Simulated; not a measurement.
# NdSn2Ni2, r2SCAN: a self-consistent calculation at fixed positions

Program: an electronic-structure code (development build), plane waves with its own PAW datasets. The cell is a known structure type with other elements put in, at an estimated volume. It was generated, and needn't be a real material.

## Input

Lengths are in Å, energies in eV and positions fractional. Keys for the starting density, mixing and convergence are left out.

```yaml
crystal:
  lattice:
    - [0.0, 4.302516, 0.0]
    - [4.302516, 0.0, 0.0]
    - [2.151258, 2.151258, -5.553114]
  atoms:
    - { symbol: Nd, position: [0.0, 0.0, 0.0] }
    - { symbol: Sn, position: [0.38, 0.38, 0.24] }
    - { symbol: Sn, position: [0.62, 0.62, 0.76] }
    - { symbol: Ni, position: [0.75, 0.25, 0.5] }
    - { symbol: Ni, position: [0.25, 0.75, 0.5] }
kpoints:
  mp_grid: { grid: [5, 5, 3], shift: [0.5, 0.5, 0.5] }
magnetization:
  spin_polarized: false
scf:
  occupations: { method: fermi_dirac }
  lower_state_search: standard
hamiltonian:
  pseudopotentials: { kind: paw }
  xc: r2scan
basis:
  ecutwfc: 500
```

## Result

- Free energy: -31112.2373 eV per cell, -6222.4475 eV per atom (its zero depends on the PAW datasets)
- Energy extrapolated to zero smearing: -31112.0039 eV per cell
- Valence electrons: 78
- k-points at the start of the run: 24
- Spin: not polarised

Electrons near each atom are the smooth valence density's integral over a sphere (radii in Å: Nd 1.40, Sn 1.40, Ni 1.38). The spheres may overlap, only waves up to 11 Å⁻¹ are summed, and the values aren't ionic charges.

| Atom | Electrons |
|---|---|
| Nd 1 | 11.45 |
| Sn 2 | 12.53 |
| Sn 3 | 12.53 |
| Ni 4 | 17.58 |
| Ni 5 | 17.58 |

Long-wave Fourier components of the smooth valence density, as its integral over the cell times exp(-iG·r), in electrons:

| h k l | d, Å | Re | Im |
|---|---|---|---|
| 0 0 1 | 5.553 | -20.7 | 0.00 |
| 0 1 0 | 4.012 | -5.93 | 0.00 |
| 0 1 1 | 4.012 | -5.93 | 0.00 |
| 1 0 0 | 4.012 | -5.93 | 0.00 |
| 1 0 1 | 4.012 | -5.93 | 0.00 |
| 1 1 1 | 3.042 | -4.41 | 0.00 |
| 1 -1 0 | 3.042 | -4.41 | 0.00 |
| 0 1 2 | 2.806 | 15.7 | 0.00 |
| 0 1 -1 | 2.806 | 15.7 | 0.00 |
| 1 0 2 | 2.806 | 15.7 | 0.00 |
| 1 0 -1 | 2.806 | 15.7 | 0.00 |
| 0 0 2 | 2.777 | 16.9 | 0.00 |
| 1 1 0 | 2.668 | 32.1 | 0.00 |
| 1 1 2 | 2.668 | 32.1 | 0.00 |

This state isn't known to be the ground state.
